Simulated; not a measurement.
# Ba2NaOsO6, PBE with spin-orbit coupling: a self-consistent calculation at fixed positions

Program: an electronic-structure code (development build), plane waves with its own PAW datasets. The cell is a known structure type with other elements put in, at an estimated volume. It was generated, and needn't be a real material.

## Input

Lengths are in Å, energies in eV and positions fractional. Keys for the starting density, mixing and convergence are left out.

```yaml
crystal:
  lattice:
    - [0.0, 4.174555, 4.174555]
    - [4.174555, 0.0, 4.174555]
    - [4.174555, 4.174555, 0.0]
  atoms:
    - { symbol: Ba, position: [0.25, 0.25, 0.25] }
    - { symbol: Ba, position: [0.75, 0.75, 0.75] }
    - { symbol: Na, position: [0.5, 0.5, 0.5] }
    - { symbol: Os, position: [0.0, 0.0, 0.0] }
    - { symbol: O, position: [0.767, 0.233, 0.233] }
    - { symbol: O, position: [0.233, 0.767, 0.233] }
    - { symbol: O, position: [0.233, 0.767, 0.767] }
    - { symbol: O, position: [0.767, 0.233, 0.767] }
    - { symbol: O, position: [0.233, 0.233, 0.767] }
    - { symbol: O, position: [0.767, 0.767, 0.233] }
kpoints:
  mp_grid: { grid: [4, 4, 4], shift: [0.0, 0.0, 0.0] }
magnetization:
  noncollinear: true
  spin_orbit: true
scf:
  occupations: { method: fermi_dirac }
hamiltonian:
  pseudopotentials: { kind: paw_fr }
  xc: pbe
basis:
  ecutwfc: 420
```

## Result

- Free energy: -28218.6410 eV per cell, -2821.8641 eV per atom (its zero depends on the PAW datasets)
- Energy extrapolated to zero smearing: -28218.5599 eV per cell
- Valence electrons: 81
- k-points at the start of the run: 8
- Spin: spinor wavefunctions, with every site's spin moment under 0.01 μB

Electrons near each atom are the smooth valence density's integral over a sphere (radii in Å: Ba 1.40, Na 1.40, Os 1.40, O 0.95). The spheres may overlap, only waves up to 11 Å⁻¹ are summed, and the values aren't ionic charges.

| Atom | Electrons |
|---|---|
| Ba 1 | 7.35 |
| Ba 2 | 7.35 |
| Na 3 | 8.73 |
| Os 4 | 15.56 |
| O 5 | 5.65 |
| O 6 | 5.65 |
| O 7 | 5.65 |
| O 8 | 5.65 |
| O 9 | 5.65 |
| O 10 | 5.65 |

Long-wave Fourier components of the smooth valence density, as its integral over the cell times exp(-iG·r), in electrons:

| h k l | d, Å | Re | Im |
|---|---|---|---|
| 0 0 1 | 4.820 | 7.91 | 0.00 |
| 0 1 0 | 4.820 | 7.91 | 0.00 |
| 1 0 0 | 4.820 | 7.91 | 0.00 |
| 1 1 1 | 4.820 | 7.91 | 0.00 |
| 0 1 1 | 4.175 | 18.7 | 0.00 |
| 1 0 1 | 4.175 | 18.7 | 0.00 |
| 1 1 0 | 4.175 | 18.7 | 0.00 |
| 0 1 -1 | 2.952 | 13.4 | 0.00 |
| 1 0 -1 | 2.952 | 13.4 | 0.00 |
| 1 1 2 | 2.952 | 13.4 | 0.00 |
| 1 2 1 | 2.952 | 13.4 | 0.00 |
| 1 -1 0 | 2.952 | 13.4 | 0.00 |
| 2 1 1 | 2.952 | 13.4 | 0.00 |
| 0 1 2 | 2.517 | 0.21 | 0.00 |

This state isn't known to be the ground state.
